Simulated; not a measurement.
# Pd2Te2, a composed functional: a self-consistent calculation at fixed positions

Program: an electronic-structure code (development build), plane waves with its own PAW datasets. The cell matches entry 1538227 of the Crystallography Open Database, at 1.016 times its volume per atom.

## Input

Lengths are in Å, energies in eV and positions fractional. Keys for the starting density, mixing and convergence are left out.

```yaml
crystal:
  lattice:
    - [4.17370655, 0.0, 0.0]
    - [-2.08685327, 3.6145318, 0.0]
    - [0.0, 0.0, 5.70141523]
  atoms:
    - { symbol: Pd, position: [0.0, 0.0, 0.0] }
    - { symbol: Pd, position: [0.0, 0.0, 0.5] }
    - { symbol: Te, position: [0.3333, 0.6667, 0.25] }
    - { symbol: Te, position: [0.6666, 0.3333, 0.75] }
kpoints:
  mp_grid: { grid: [5, 5, 3], shift: [0.0, 0.0, 0.0] }
magnetization:
  spin_polarized: false
scf:
  occupations: { method: fermi_dirac }
  lower_state_search: "off"
hamiltonian:
  pseudopotentials: { kind: paw }
  xc: { exchange: { b88: 0.1, slater: 0.9 }, correlation: lyp }
basis:
  ecutwfc: 420
```

## Result

- Free energy: -27195.1233 eV per cell, -6798.7808 eV per atom (its zero depends on the PAW datasets)
- Energy extrapolated to zero smearing: -27195.0818 eV per cell
- Valence electrons: 68
- k-points at the start of the run: 18
- Spin: not polarised

Electrons near each atom are the smooth valence density's integral over a sphere (radii in Å: Pd 1.40, Te 1.40). The spheres may overlap, only waves up to 11 Å⁻¹ are summed, and the values aren't ionic charges.

| Atom | Electrons |
|---|---|
| Pd 1 | 17.34 |
| Pd 2 | 17.34 |
| Te 3 | 14.07 |
| Te 4 | 14.07 |

Long-wave Fourier components of the smooth valence density, as its integral over the cell times exp(-iG·r), in electrons:

| h k l | d, Å | Re | Im |
|---|---|---|---|
| 1 0 0 | 3.615 | 15.6 | 0.00 |
| 1 -1 0 | 3.615 | 15.6 | 0.00 |
| 0 1 0 | 3.615 | 15.6 | 0.00 |
| 1 0 1 | 3.053 | -16.4 | -0.01 |
| 1 0 -1 | 3.053 | 16.4 | 0.01 |
| 1 -1 1 | 3.053 | 16.4 | 0.01 |
| 1 -1 -1 | 3.053 | -16.4 | -0.01 |
| 0 1 1 | 3.053 | 16.4 | 0.00 |
| 0 1 -1 | 3.053 | -16.4 | 0.00 |
| 0 0 2 | 2.851 | 4.50 | 0.00 |
| 1 0 2 | 2.238 | 24.1 | 0.00 |
| 1 0 -2 | 2.238 | 24.1 | 0.00 |
| 1 -1 2 | 2.238 | 24.1 | 0.00 |
| 1 -1 -2 | 2.238 | 24.1 | 0.00 |

This state isn't known to be the ground state.
